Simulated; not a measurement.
# K, r2SCAN: a self-consistent calculation at fixed positions

Program: an electronic-structure code (development build), plane waves with its own PAW datasets. The system is an isolated atom, molecule or cluster in a periodic box.

## Input

Lengths are in Å, energies in eV and positions fractional. Keys for the starting density, mixing and convergence are left out.

```yaml
crystal:
  lattice:
    - [9.462616, 0.0, 0.0]
    - [0.0, 9.555507, 0.0]
    - [0.0, 0.0, 11.723265]
  atoms:
    - { symbol: K, position: [0.563076, 0.231549, 0.261444] }
kpoints:
  mp_grid: { grid: [1, 1, 1], shift: [0.0, 0.0, 0.0] }
magnetization:
  spin_polarized: false
scf:
  occupations: { method: fermi_dirac }
  lower_state_search: "off"
hamiltonian:
  pseudopotentials: { kind: paw }
  xc: r2scan
basis:
  ecutwfc: 500
```

## Result

- Free energy: -1541.6066 eV per cell, -1541.6066 eV per atom (its zero depends on the PAW datasets)
- Energy extrapolated to zero smearing: -1541.5373 eV per cell
- Valence electrons: 9
- k-points at the start of the run: 1
- Spin: not polarised

Electrons near each atom are the smooth valence density's integral over a sphere (radii in Å: K 1.40). The spheres may overlap, only waves up to 11 Å⁻¹ are summed, and the values aren't ionic charges.

| Atom | Electrons |
|---|---|
| K 1 | 7.78 |

Long-wave Fourier components of the smooth valence density, as its integral over the cell times exp(-iG·r), in electrons:

| h k l | d, Å | Re | Im |
|---|---|---|---|
| 0 0 1 | 11.723 | -0.60 | -8.38 |
| 0 1 0 | 9.556 | 0.94 | -8.04 |
| 1 0 0 | 9.463 | -7.45 | 3.12 |
| 0 1 1 | 7.407 | -7.70 | -0.34 |
| 0 1 -1 | 7.407 | 7.57 | 1.44 |
| 1 0 1 | 7.363 | 3.47 | 6.86 |
| 1 0 -1 | 7.363 | -2.45 | -7.29 |
| 1 1 0 | 6.724 | 2.07 | 7.20 |
| 1 -1 0 | 6.724 | -3.67 | -6.53 |
| 0 0 2 | 5.862 | -7.19 | 1.04 |
| 1 1 1 | 5.832 | 6.75 | -2.48 |
| 1 1 -1 | 5.832 | -7.04 | 1.49 |
| 1 -1 1 | 5.832 | -6.00 | 3.97 |
| 1 -1 -1 | 5.832 | 6.51 | -3.07 |

This state isn't known to be the ground state.
